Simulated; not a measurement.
# La2Ru2As2O2, r2SCAN: a self-consistent calculation at fixed positions

Program: an electronic-structure code (development build), plane waves with its own PAW datasets. The cell is a known structure type with other elements put in, at an estimated volume. It was generated, and needn't be a real material.

## Input

Lengths are in Å, energies in eV and positions fractional. Keys for the starting density, mixing and convergence are left out.

```yaml
crystal:
  lattice:
    - [4.114123, 0.0, 0.0]
    - [0.0, 4.114123, 0.0]
    - [0.0, 0.0, 8.248912]
  atoms:
    - { symbol: La, position: [0.25, 0.25, 0.13338] }
    - { symbol: La, position: [0.75, 0.75, 0.86662] }
    - { symbol: Ru, position: [0.75, 0.25, 0.5] }
    - { symbol: Ru, position: [0.25, 0.75, 0.5] }
    - { symbol: As, position: [0.25, 0.25, 0.6664] }
    - { symbol: As, position: [0.75, 0.75, 0.3336] }
    - { symbol: O, position: [0.75, 0.25, 0.0] }
    - { symbol: O, position: [0.25, 0.75, 0.0] }
kpoints:
  mp_grid: { grid: [5, 5, 3], shift: [0.0, 0.0, 0.5] }
magnetization:
  spin_polarized: false
scf:
  occupations: { method: fermi_dirac }
  lower_state_search: "off"
hamiltonian:
  pseudopotentials: { kind: paw }
  xc: r2scan
basis:
  ecutwfc: 500
```

## Result

- Free energy: -35188.3181 eV per cell, -4398.5398 eV per atom (its zero depends on the PAW datasets)
- Energy extrapolated to zero smearing: -35188.2786 eV per cell
- Valence electrons: 96
- k-points at the start of the run: 12
- Spin: not polarised

Electrons near each atom are the smooth valence density's integral over a sphere (radii in Å: La 1.40, Ru 1.40, As 1.40, O 0.95). The spheres may overlap, only waves up to 11 Å⁻¹ are summed, and the values aren't ionic charges.

| Atom | Electrons |
|---|---|
| La 1 | 8.33 |
| La 2 | 8.33 |
| Ru 3 | 15.30 |
| Ru 4 | 15.30 |
| As 5 | 14.44 |
| As 6 | 14.44 |
| O 7 | 5.79 |
| O 8 | 5.79 |

Long-wave Fourier components of the smooth valence density, as its integral over the cell times exp(-iG·r), in electrons:

| h k l | d, Å | Re | Im |
|---|---|---|---|
| 0 0 1 | 8.249 | -19.7 | 0.00 |
| 0 0 2 | 4.125 | 21.6 | 0.00 |
| 0 1 1 | 3.682 | 11.6 | 0.00 |
| 0 1 -1 | 3.682 | -11.6 | 0.00 |
| 1 0 1 | 3.682 | 11.6 | 0.00 |
| 1 0 -1 | 3.682 | -11.6 | 0.00 |
| 0 1 2 | 2.913 | -24.7 | 0.00 |
| 0 1 -2 | 2.913 | 24.7 | 0.00 |
| 1 0 2 | 2.913 | -24.7 | 0.00 |
| 1 0 -2 | 2.913 | 24.7 | 0.00 |
| 1 1 0 | 2.909 | 0.41 | 0.00 |
| 1 -1 0 | 2.909 | -0.41 | 0.00 |
| 0 0 3 | 2.750 | 4.31 | 0.00 |
| 1 1 1 | 2.744 | -4.24 | 0.00 |

This state isn't known to be the ground state.
